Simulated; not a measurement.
# O3VCu, PBE: a self-consistent calculation at fixed positions

Program: an electronic-structure code (development build), plane waves with its own PAW datasets. The cell is strained, with displaced atoms. It was generated, and needn't be a real material.

## Input

Lengths are in Å, energies in eV and positions fractional. Keys for the starting density, mixing and convergence are left out.

```yaml
crystal:
  lattice:
    - [5.103054, 0.000322, -0.000217]
    - [2.440665, 4.854465, -0.045359]
    - [-2.473473, 1.108409, 4.238542]
  atoms:
    - { symbol: O, position: [0.351664, 0.19826, 0.94312] }
    - { symbol: V, position: [0.28196, 0.91174, 0.905635] }
    - { symbol: O, position: [0.963471, 0.77075, 0.546962] }
    - { symbol: O, position: [0.33655, 0.763411, 0.240166] }
    - { symbol: Cu, position: [0.184771, 0.429503, 0.38919] }
kpoints:
  mp_grid: { grid: [5, 4, 4], shift: [0.5, 0.0, 0.5] }
magnetization:
  spin_polarized: false
scf:
  occupations: { method: gaussian, width: 0.0193 }
  lower_state_search: "off"
hamiltonian:
  pseudopotentials: { kind: paw }
  xc: pbe
basis:
  ecutwfc: 420
```

## Result

- Free energy: -11235.1757 eV per cell, -2247.0351 eV per atom (its zero depends on the PAW datasets)
- Energy extrapolated to zero smearing: -11235.1757 eV per cell
- Valence electrons: 50
- k-points at the start of the run: 40
- Spin: not polarised

Electrons near each atom are the smooth valence density's integral over a sphere (radii in Å: O 0.95, V 1.40, Cu 1.40). The spheres may overlap, only waves up to 11 Å⁻¹ are summed, and the values aren't ionic charges.

| Atom | Electrons |
|---|---|
| O 1 | 5.54 |
| V 2 | 12.98 |
| O 3 | 5.42 |
| O 4 | 5.53 |
| Cu 5 | 17.90 |

Long-wave Fourier components of the smooth valence density, as the integral over the cell of the density times exp(-iG·r), in electrons:

| h k l | d, Å | Re | Im |
|---|---|---|---|
| 0 1 0 | 4.708 | -3.45 | 3.97 |
| 0 0 1 | 4.249 | -4.19 | -6.88 |
| 1 0 -1 | 4.173 | -7.10 | 0.12 |
| 1 1 0 | 4.169 | -10.1 | 5.43 |
| 1 0 0 | 3.852 | 3.86 | -31.1 |
| 1 1 -1 | 3.728 | 1.52 | -22.0 |
| 0 1 1 | 3.624 | 16.3 | 13.8 |
| 0 1 -1 | 2.829 | 17.9 | -11.6 |
| 1 -1 -1 | 2.741 | -20.5 | -16.6 |
| 1 2 0 | 2.693 | 17.7 | -1.02 |
| 2 1 -1 | 2.550 | -10.7 | -9.97 |
| 1 1 1 | 2.549 | 12.5 | -11.9 |
| 1 0 -2 | 2.514 | -16.9 | -3.84 |
| 1 -1 0 | 2.443 | -4.44 | 2.95 |

This state isn't known to be the ground state.
